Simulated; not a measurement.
# BiN2Lu2, PBE: a self-consistent calculation at fixed positions

Program: an electronic-structure code (development build), plane waves with its own PAW datasets. The cell is a known structure type with other elements put in, then strained and with its atoms displaced. It was generated, and needn't be a real material.

## Input

Lengths are in Å, energies in eV and positions fractional. Keys for the starting density, mixing and convergence are left out.

```yaml
crystal:
  lattice:
    - [-0.131823, 3.958921, 0.00027]
    - [3.626225, -0.131823, 0.12464]
    - [1.538907, 1.913098, -6.504921]
  atoms:
    - { symbol: Bi, position: [0.051803, 0.055535, 0.971257] }
    - { symbol: "N", position: [0.279902, 0.741808, 0.458022] }
    - { symbol: "N", position: [0.775253, 0.223839, 0.503062] }
    - { symbol: Lu, position: [0.332335, 0.360359, 0.260725] }
    - { symbol: Lu, position: [0.611528, 0.669659, 0.672359] }
kpoints:
  mp_grid: { grid: [5, 5, 3], shift: [0.0, 0.0, 0.5] }
magnetization:
  spin_polarized: false
scf:
  occupations: { method: fermi_dirac }
  lower_state_search: "off"
hamiltonian:
  pseudopotentials: { kind: paw }
  xc: pbe
basis:
  ecutwfc: 420
```

## Result

- Free energy: -42631.4989 eV per cell, -8526.2998 eV per atom (its zero depends on the PAW datasets)
- Energy extrapolated to zero smearing: -42631.4436 eV per cell
- Valence electrons: 75
- k-points at the start of the run: 38
- Spin: not polarised

Electrons near each atom are the smooth valence density's integral over a sphere (radii in Å: Bi 1.40, N 1.02, Lu 1.40). The spheres may overlap, only waves up to 11 Å⁻¹ are summed, and the values aren't ionic charges.

| Atom | Electrons |
|---|---|
| Bi 1 | 13.00 |
| N 2 | 4.72 |
| N 3 | 4.72 |
| Lu 4 | 23.07 |
| Lu 5 | 23.19 |

Long-wave Fourier components of the smooth valence density, as its integral over the cell times exp(-iG·r), in electrons:

| h k l | d, Å | Re | Im |
|---|---|---|---|
| 0 0 1 | 6.556 | -8.74 | -1.40 |
| 1 0 0 | 3.787 | -15.1 | -7.50 |
| 1 0 1 | 3.780 | -11.4 | -9.66 |
| 0 1 0 | 3.545 | -11.8 | -1.16 |
| 0 1 1 | 3.427 | -13.9 | -4.14 |
| 0 0 2 | 3.278 | -13.1 | -7.79 |
| 1 0 -1 | 2.937 | 38.9 | -5.08 |
| 1 0 2 | 2.926 | 36.1 | 18.5 |
| 0 1 -1 | 2.880 | 35.6 | -13.4 |
| 1 -1 0 | 2.764 | 32.5 | 10.7 |
| 0 1 2 | 2.699 | 33.4 | 8.98 |
| 1 -1 1 | 2.592 | 2.15 | -4.89 |
| 1 1 1 | 2.579 | 29.7 | 5.60 |
| 1 -1 -1 | 2.505 | 5.86 | -3.57 |

This state isn't known to be the ground state.
